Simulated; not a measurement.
# Li2Cl3Cs2, PBE: a self-consistent calculation at fixed positions

Program: an electronic-structure code (development build), plane waves with its own PAW datasets. The cell is a crystal's, with a point defect. It was generated, and needn't be a real material.

## Input

Lengths are in Å, energies in eV and positions fractional. Keys for the starting density, mixing and convergence are left out.

```yaml
crystal:
  lattice:
    - [-0.015192, 4.417399, -0.032494]
    - [7.385671, -2.235018, 0.136927]
    - [-0.122181, 0.056991, -7.659918]
  atoms:
    - { symbol: Li, position: [0.091574, 0.20006, 0.258837] }
    - { symbol: Li, position: [0.908163, 0.797917, 0.756993] }
    - { symbol: Cl, position: [0.011701, 0.004637, 0.000752] }
    - { symbol: Cl, position: [0.305151, 0.609343, 0.754976] }
    - { symbol: Cl, position: [0.708873, 0.393653, 0.249091] }
    - { symbol: Cs, position: [0.637874, 0.262296, 0.755577] }
    - { symbol: Cs, position: [0.365234, 0.747525, 0.245216] }
kpoints:
  mp_grid: { grid: [4, 3, 3], shift: [0.5, 0.5, 0.0] }
magnetization:
  spin_polarized: false
scf:
  occupations: { method: fermi_dirac }
  lower_state_search: "off"
hamiltonian:
  pseudopotentials: { kind: paw }
  xc: pbe
basis:
  ecutwfc: 420
```

## Result

- Free energy: -14999.9964 eV per cell, -2142.8566 eV per atom (its zero depends on the PAW datasets)
- Energy extrapolated to zero smearing: -14999.9624 eV per cell
- Valence electrons: 45
- k-points at the start of the run: 18
- Spin: not polarised

Electrons near each atom are the smooth valence density's integral over a sphere (radii in Å: Li 1.40, Cl 1.28, Cs 1.40). The spheres may overlap, only waves up to 11 Å⁻¹ are summed, and the values aren't ionic charges.

| Atom | Electrons |
|---|---|
| Li 1 | 2.48 |
| Li 2 | 2.50 |
| Cl 3 | 6.24 |
| Cl 4 | 6.20 |
| Cl 5 | 6.20 |
| Cs 6 | 6.69 |
| Cs 7 | 6.69 |

Long-wave Fourier components of the smooth valence density, as its integral over the cell times exp(-iG·r), in electrons:

| h k l | d, Å | Re | Im |
|---|---|---|---|
| 0 0 1 | 7.656 | 7.01 | -0.04 |
| 0 1 0 | 7.375 | -2.60 | -0.07 |
| 0 1 -1 | 5.399 | 5.02 | 0.47 |
| 0 1 1 | 5.228 | 5.79 | -0.23 |
| 1 -1 0 | 4.239 | -2.62 | -0.27 |
| 1 0 0 | 4.224 | -0.93 | -0.17 |
| 0 0 2 | 3.828 | -17.4 | 0.64 |
| 1 -1 1 | 3.746 | 4.14 | 0.16 |
| 1 0 1 | 3.706 | 4.43 | -0.67 |
| 1 0 -1 | 3.691 | 4.08 | 0.02 |
| 0 2 0 | 3.688 | -5.03 | 0.18 |
| 1 -1 -1 | 3.672 | 4.36 | -0.62 |
| 0 1 -2 | 3.443 | 9.77 | -0.10 |
| 0 2 -1 | 3.365 | -1.33 | -0.05 |

This state isn't known to be the ground state.
